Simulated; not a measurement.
# Co5Lu, r2SCAN: a self-consistent calculation at fixed positions

Program: an electronic-structure code (development build), plane waves with its own PAW datasets. The cell is a known structure type with other elements put in, at an estimated volume. It was generated, and needn't be a real material.

## Input

Lengths are in Å, energies in eV and positions fractional. Keys for the starting density, mixing and convergence are left out.

```yaml
crystal:
  lattice:
    - [4.883385, 0.0, 0.0]
    - [-2.441692, 4.229136, 0.0]
    - [0.0, 0.0, 3.948692]
  atoms:
    - { symbol: Co, position: [0.5, 0.0, 0.5] }
    - { symbol: Co, position: [0.5, 0.5, 0.5] }
    - { symbol: Co, position: [0.0, 0.5, 0.5] }
    - { symbol: Co, position: [0.3333, 0.6667, 0.0] }
    - { symbol: Co, position: [0.6666, 0.3333, 0.0] }
    - { symbol: Lu, position: [0.0, 0.0, 0.0] }
kpoints:
  mp_grid: { grid: [4, 4, 5], shift: [0.0, 0.0, 0.5] }
magnetization:
  spin_polarized: false
scf:
  occupations: { method: methfessel_paxton, width: 0.2107 }
  lower_state_search: "off"
hamiltonian:
  pseudopotentials: { kind: paw }
  xc: r2scan
basis:
  ecutwfc: 500
```

## Result

- Free energy: -40399.6740 eV per cell, -6733.2790 eV per atom (its zero depends on the PAW datasets)
- Energy extrapolated to zero smearing: -40399.6744 eV per cell
- Valence electrons: 110
- k-points at the start of the run: 21
- Spin: not polarised

Electrons near each atom are the smooth valence density's integral over a sphere (radii in Å: Co 1.39, Lu 1.40). The spheres may overlap, only waves up to 11 Å⁻¹ are summed, and the values aren't ionic charges.

| Atom | Electrons |
|---|---|
| Co 1 | 16.99 |
| Co 2 | 16.99 |
| Co 3 | 16.99 |
| Co 4 | 16.97 |
| Co 5 | 16.97 |
| Lu 6 | 22.91 |

Long-wave Fourier components of the smooth valence density, as its integral over the cell times exp(-iG·r), in electrons:

| h k l | d, Å | Re | Im |
|---|---|---|---|
| 0 1 0 | 4.229 | -8.75 | 0.00 |
| 1 0 0 | 4.229 | -8.76 | 0.00 |
| 1 -1 0 | 4.229 | -8.76 | 0.00 |
| 0 0 1 | 3.949 | 5.58 | 0.00 |
| 0 1 1 | 2.886 | 16.8 | 0.00 |
| 0 1 -1 | 2.886 | 16.8 | 0.00 |
| 1 0 1 | 2.886 | 16.8 | 0.00 |
| 1 0 -1 | 2.886 | 16.8 | 0.00 |
| 1 -1 1 | 2.886 | 16.8 | 0.00 |
| 1 -1 -1 | 2.886 | 16.8 | 0.00 |
| 1 1 0 | 2.442 | 26.0 | 0.01 |
| 1 -2 0 | 2.442 | 26.0 | 0.01 |
| 2 -1 0 | 2.442 | 26.0 | 0.01 |
| 0 2 0 | 2.115 | 33.2 | 0.00 |

This state isn't known to be the ground state.
